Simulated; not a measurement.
# Nb2P2S2, a composed functional: a self-consistent calculation at fixed positions

Program: an electronic-structure code (development build), plane waves with its own PAW datasets. The cell is a known structure type with other elements put in, at an estimated volume. It was generated, and needn't be a real material.

## Input

Lengths are in Å, energies in eV and positions fractional. Keys for the starting density, mixing and convergence are left out.

```yaml
crystal:
  lattice:
    - [0.0, 0.0, 4.69011]
    - [3.368007, 0.0, 0.0]
    - [1.684004, 5.997621, -2.345055]
  atoms:
    - { symbol: Nb, position: [0.6188, 0.8812, 0.2376], spin: 1.0 }
    - { symbol: Nb, position: [0.3812, 0.1188, 0.7624], spin: 1.0 }
    - { symbol: P, position: [0.221, 0.5, 0.0], spin: 0.0 }
    - { symbol: P, position: [0.779, 0.5, 0.0], spin: 0.0 }
    - { symbol: S, position: [0.211, 0.789, 0.422], spin: 0.0 }
    - { symbol: S, position: [0.789, 0.211, 0.578], spin: 0.0 }
kpoints:
  mp_grid: { grid: [3, 3, 2], shift: [0, 0, 0] }
magnetization:
  spin_polarized: true
scf:
  occupations: { method: fermi_dirac }
  lower_state_search: full
hamiltonian:
  pseudopotentials: { kind: paw }
  xc: { preset: r2scan0, exx: 0.315 }
basis:
  ecutwfc: 500
```

## Result

The hybrid ran on the mesh above. Its free energy and density were then corrected to a 4×6×3 mesh, by adding the change that an r2SCAN run showed between the two meshes.

- Free energy: -12459.3587 eV per cell, -2076.5598 eV per atom (its zero depends on the PAW datasets)
- Valence electrons: 48
- Spin: collinear
- Total spin moment of the cell: about -0.1 μB

Electrons near each atom are the smooth valence density's integral over a sphere (radii in Å: Nb 1.40, P 1.39, S 1.32). The spheres may overlap, only waves up to 11 Å⁻¹ are summed, and the values aren't ionic charges. The spin moments are the program's own, from other spheres that don't overlap.

| Atom | Electrons | Spin moment, μB |
|---|---|---|
| Nb 1 | 11.39 | -0.04 |
| Nb 2 | 11.39 | -0.04 |
| P 3 | 5.11 | 0.01 |
| P 4 | 5.11 | 0.01 |
| S 5 | 5.49 | 0.00 |
| S 6 | 5.49 | 0.00 |

Long-wave Fourier components of the smooth valence density, as its integral over the cell times exp(-iG·r), in electrons:

| h k l | d, Å | Re | Im |
|---|---|---|---|
| 0 0 1 | 5.998 | 0.77 | 0.00 |
| 1 0 0 | 4.368 | -10.6 | 0.00 |
| 1 0 -1 | 4.368 | -10.6 | 0.00 |
| 0 1 0 | 3.243 | 8.03 | 0.00 |
| 0 1 1 | 3.243 | 8.03 | 0.00 |
| 1 0 1 | 3.043 | 5.21 | 0.00 |
| 1 0 -2 | 3.043 | 5.21 | 0.00 |
| 0 0 2 | 2.999 | -6.59 | 0.00 |
| 1 1 0 | 2.736 | -8.15 | 0.00 |
| 1 -1 -1 | 2.736 | -8.15 | 0.00 |
| 0 1 2 | 2.576 | -11.6 | 0.00 |
| 0 1 -1 | 2.576 | -11.6 | 0.00 |
| 1 1 -1 | 2.489 | -4.34 | 0.00 |
| 1 1 1 | 2.489 | -4.34 | 0.00 |

This state isn't known to be the ground state.
